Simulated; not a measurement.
# CuLi4O6K2, PBE: a self-consistent calculation at fixed positions

Program: an electronic-structure code (development build), plane waves with its own PAW datasets. The cell is disordered. It was generated, and needn't be a real material.

## Input

Lengths are in Å, energies in eV and positions fractional. Keys for the starting density, mixing and convergence are left out.

```yaml
crystal:
  lattice:
    - [6.57708, 0.771462, 0.415249]
    - [0.107873, 5.358199, 0.162492]
    - [0.744226, 0.456439, 4.884008]
  atoms:
    - { symbol: Cu, position: [0.41526, 0.431543, 0.205302] }
    - { symbol: Li, position: [0.355155, 0.854439, 0.363611] }
    - { symbol: Li, position: [0.028162, 0.091215, 0.563249] }
    - { symbol: Li, position: [0.172787, 0.19254, 0.06531] }
    - { symbol: O, position: [0.808463, 0.844079, 0.613286] }
    - { symbol: O, position: [0.668069, 0.677973, 0.031738] }
    - { symbol: O, position: [0.327955, 0.021231, 0.720899] }
    - { symbol: O, position: [0.259374, 0.487066, 0.76968] }
    - { symbol: O, position: [0.855748, 0.306505, 0.168131] }
    - { symbol: O, position: [0.547795, 0.871395, 0.804006] }
    - { symbol: K, position: [0.015435, 0.709482, 0.153411] }
    - { symbol: K, position: [0.650295, 0.439562, 0.633338] }
    - { symbol: Li, position: [0.653023, 0.052528, 0.09235] }
kpoints:
  mp_grid: { grid: [3, 4, 4], shift: [0.5, 0.5, 0.5] }
magnetization:
  spin_polarized: false
scf:
  occupations: { method: fermi_dirac, width: 0.031 }
  lower_state_search: "off"
hamiltonian:
  pseudopotentials: { kind: paw }
  xc: pbe
basis:
  ecutwfc: 420
```

## Result

- Free energy: -13912.8002 eV per cell, -1070.2154 eV per atom (its zero depends on the PAW datasets)
- Energy extrapolated to zero smearing: -13912.7836 eV per cell
- Valence electrons: 85
- k-points at the start of the run: 24
- Spin: not polarised

Electrons near each atom are the smooth valence density's integral over a sphere (radii in Å: Cu 1.40, Li 1.40, O 0.95, K 1.40). The spheres may overlap, only waves up to 11 Å⁻¹ are summed, and the values aren't ionic charges.

| Atom | Electrons |
|---|---|
| Cu 1 | 18.18 |
| Li 2 | 2.76 |
| Li 3 | 2.68 |
| Li 4 | 3.20 |
| O 5 | 5.43 |
| O 6 | 5.46 |
| O 7 | 5.47 |
| O 8 | 5.38 |
| O 9 | 5.46 |
| O 10 | 5.41 |
| K 11 | 7.98 |
| K 12 | 8.00 |
| Li 13 | 2.96 |

Long-wave Fourier components of the smooth valence density, as its integral over the cell times exp(-iG·r), in electrons:

| h k l | d, Å | Re | Im |
|---|---|---|---|
| 1 0 0 | 6.429 | -16.9 | -0.36 |
| 0 1 0 | 5.285 | -15.4 | 1.57 |
| 0 0 1 | 4.816 | 9.76 | -6.29 |
| 1 1 0 | 4.332 | 3.16 | 7.47 |
| 1 0 1 | 4.306 | -5.79 | -2.49 |
| 1 -1 0 | 3.872 | 17.4 | -0.07 |
| 0 1 1 | 3.746 | -14.4 | 16.7 |
| 1 1 1 | 3.643 | 8.04 | -10.3 |
| 1 0 -1 | 3.520 | 0.68 | -1.16 |
| 0 1 -1 | 3.398 | 0.93 | -15.0 |
| 2 0 0 | 3.214 | -0.16 | 10.5 |
| 1 -1 1 | 3.099 | -0.64 | -2.15 |
| 2 0 1 | 2.973 | 18.2 | -17.0 |
| 1 -1 -1 | 2.942 | 2.32 | 10.7 |

This state isn't known to be the ground state.
